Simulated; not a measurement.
# MoO6CoSr2Mg4Gd2, PBE: a self-consistent calculation at fixed positions

Program: an electronic-structure code (development build), plane waves with its own PAW datasets. The cell is a stack of two films. It was generated, and needn't be a real material.

## Input

Lengths are in Å, energies in eV and positions fractional. Keys for the starting density, mixing and convergence are left out.

```yaml
crystal:
  lattice:
    - [6.095299, 0.014096, 0.106264]
    - [3.059857, 5.162682, 0.084955]
    - [0.187945, 0.064993, 10.488276]
  atoms:
    - { symbol: Mo, position: [0.788386, 0.007227, 0.158406] }
    - { symbol: O, position: [0.178786, 0.826099, 0.271617] }
    - { symbol: O, position: [0.015899, 0.142654, 0.059224] }
    - { symbol: O, position: [0.486182, 0.144636, 0.041012] }
    - { symbol: O, position: [0.655075, 0.831463, 0.250013] }
    - { symbol: O, position: [0.685977, 0.328821, 0.248734] }
    - { symbol: O, position: [0.985341, 0.654854, 0.068548] }
    - { symbol: Co, position: [0.479149, 0.675274, 0.358348] }
    - { symbol: Sr, position: [0.190879, 0.303035, 0.230939] }
    - { symbol: Sr, position: [0.516326, 0.64596, 0.061105] }
    - { symbol: Mg, position: [0.834834, 0.246124, 0.532575] }
    - { symbol: Mg, position: [0.777871, 0.796871, 0.539708] }
    - { symbol: Mg, position: [0.279708, 0.298669, 0.548065] }
    - { symbol: Mg, position: [0.964477, 0.467279, 0.783961] }
    - { symbol: Gd, position: [0.292994, 0.766164, 0.734246] }
    - { symbol: Gd, position: [0.638397, 0.118282, 0.862099] }
kpoints:
  mp_grid: { grid: [4, 4, 2], shift: [0.0, 0.5, 0.5] }
magnetization:
  spin_polarized: false
scf:
  occupations: { method: fermi_dirac }
  lower_state_search: "off"
hamiltonian:
  pseudopotentials: { kind: paw }
  xc: pbe
basis:
  ecutwfc: 420
```

## Result

- Free energy: -46922.6842 eV per cell, -2932.6678 eV per atom (its zero depends on the PAW datasets)
- Energy extrapolated to zero smearing: -46921.6415 eV per cell
- Valence electrons: 163
- k-points at the start of the run: 16
- Spin: not polarised

Electrons near each atom are the smooth valence density's integral over a sphere (radii in Å: Mo 1.40, O 0.95, Co 1.39, Sr 1.40, Mg 1.40, Gd 1.40). The spheres may overlap, only waves up to 11 Å⁻¹ are summed, and the values aren't ionic charges.

| Atom | Electrons |
|---|---|
| Mo 1 | 13.03 |
| O 2 | 5.56 |
| O 3 | 5.50 |
| O 4 | 5.72 |
| O 5 | 5.69 |
| O 6 | 5.62 |
| O 7 | 5.55 |
| Co 8 | 16.63 |
| Sr 9 | 8.04 |
| Sr 10 | 8.02 |
| Mg 11 | 8.84 |
| Mg 12 | 8.85 |
| Mg 13 | 8.89 |
| Mg 14 | 8.85 |
| Gd 15 | 15.80 |
| Gd 16 | 16.00 |

Long-wave Fourier components of the smooth valence density, as its integral over the cell times exp(-iG·r), in electrons:

| h k l | d, Å | Re | Im |
|---|---|---|---|
| 0 0 1 | 10.483 | 5.70 | -13.7 |
| 1 1 0 | 5.255 | 8.04 | 3.48 |
| 0 0 2 | 5.241 | -15.3 | -9.03 |
| 1 0 0 | 5.235 | -14.8 | 13.2 |
| 0 1 0 | 5.155 | 7.43 | 6.90 |
| 1 1 1 | 4.769 | -8.31 | 12.3 |
| 1 0 1 | 4.729 | 8.95 | 15.8 |
| 0 1 1 | 4.649 | 20.2 | -10.9 |
| 1 0 -1 | 4.639 | -6.27 | 0.77 |
| 1 1 -1 | 4.630 | 5.73 | 20.7 |
| 0 1 -1 | 4.604 | 6.87 | -6.74 |
| 1 1 2 | 3.781 | -5.10 | 15.0 |
| 1 0 2 | 3.749 | 1.95 | -9.02 |
| 0 1 2 | 3.698 | -3.54 | -24.1 |

This state isn't known to be the ground state.
